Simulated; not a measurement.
# Se4Na4K4, a composed functional: a self-consistent calculation at fixed positions

Program: an electronic-structure code (development build), plane waves with its own PAW datasets. The cell is a known structure type with other elements put in, at an estimated volume, with no exact symmetry. It was generated, and needn't be a real material.

## Input

Lengths are in Å, energies in eV and positions fractional. Keys for the starting density, mixing and convergence are left out.

```yaml
crystal:
  lattice:
    - [8.02365416, -0.00810676, 0.00113641]
    - [-0.00484347, 4.79668346, -0.00403589]
    - [0.00121936, -0.00724721, 8.62492958]
  atoms:
    - { symbol: Se, position: [0.2179, 0.254707, 0.406952] }
    - { symbol: Se, position: [0.266436, 0.780221, 0.896683] }
    - { symbol: Se, position: [0.729458, 0.282645, 0.116954] }
    - { symbol: Se, position: [0.77278, 0.771669, 0.619673] }
    - { symbol: Na, position: [0.360394, 0.267326, 0.079936] }
    - { symbol: Na, position: [0.120792, 0.737781, 0.553962] }
    - { symbol: Na, position: [0.87445, 0.267528, 0.43317] }
    - { symbol: Na, position: [0.67063, 0.748386, 0.946421] }
    - { symbol: K, position: [0.465549, 0.228641, 0.694662] }
    - { symbol: K, position: [0.029604, 0.76164, 0.207825] }
    - { symbol: K, position: [0.971409, 0.2888, 0.800367] }
    - { symbol: K, position: [0.51462, 0.717346, 0.295645] }
kpoints:
  mp_grid: { grid: [3, 4, 2], shift: [0.0, 0.0, 0.0] }
magnetization:
  spin_polarized: false
scf:
  occupations: { method: fermi_dirac }
  lower_state_search: "off"
hamiltonian:
  pseudopotentials: { kind: paw }
  xc:
    exchange: { pbe: { weight: 1.0, kappa: 1.278, mu: 0.2382 } }
    correlation: { pbe: { weight: 1.0, beta: 0.0804 } }
basis:
  ecutwfc: 420
```

## Result

- Free energy: -34071.8133 eV per cell, -2839.3178 eV per atom (its zero depends on the PAW datasets)
- Energy extrapolated to zero smearing: -34071.8133 eV per cell
- Valence electrons: 136
- k-points at the start of the run: 14
- Spin: not polarised

Electrons near each atom are the smooth valence density's integral over a sphere (radii in Å: Se 1.40, Na 1.40, K 1.40). The spheres may overlap, only waves up to 11 Å⁻¹ are summed, and the values aren't ionic charges.

| Atom | Electrons |
|---|---|
| Se 1 | 15.10 |
| Se 2 | 15.03 |
| Se 3 | 15.08 |
| Se 4 | 15.06 |
| Na 5 | 8.27 |
| Na 6 | 8.34 |
| Na 7 | 8.32 |
| Na 8 | 8.31 |
| K 9 | 7.86 |
| K 10 | 7.86 |
| K 11 | 7.85 |
| K 12 | 7.85 |

Long-wave Fourier components of the smooth valence density, as the integral over the cell of the density times exp(-iG·r), in electrons:

| h k l | d, Å | Re | Im |
|---|---|---|---|
| 0 0 1 | 8.625 | -1.09 | -1.14 |
| 1 0 0 | 8.024 | 4.29 | 0.17 |
| 1 0 1 | 5.875 | -17.5 | 3.32 |
| 1 0 -1 | 5.874 | -15.8 | 1.00 |
| 0 1 0 | 4.797 | -2.72 | 0.07 |
| 0 0 2 | 4.312 | 10.5 | -2.32 |
| 0 1 -1 | 4.195 | 19.4 | -2.78 |
| 0 1 1 | 4.189 | -20.9 | 8.01 |
| 1 -1 0 | 4.121 | 0.91 | -4.26 |
| 1 1 0 | 4.113 | -2.43 | -2.26 |
| 2 0 0 | 4.012 | -30.9 | 0.38 |
| 1 0 2 | 3.799 | 33.0 | 0.23 |
| 1 0 -2 | 3.798 | -27.9 | -8.15 |
| 1 -1 1 | 3.720 | -17.9 | -6.44 |

This state isn't known to be the ground state.
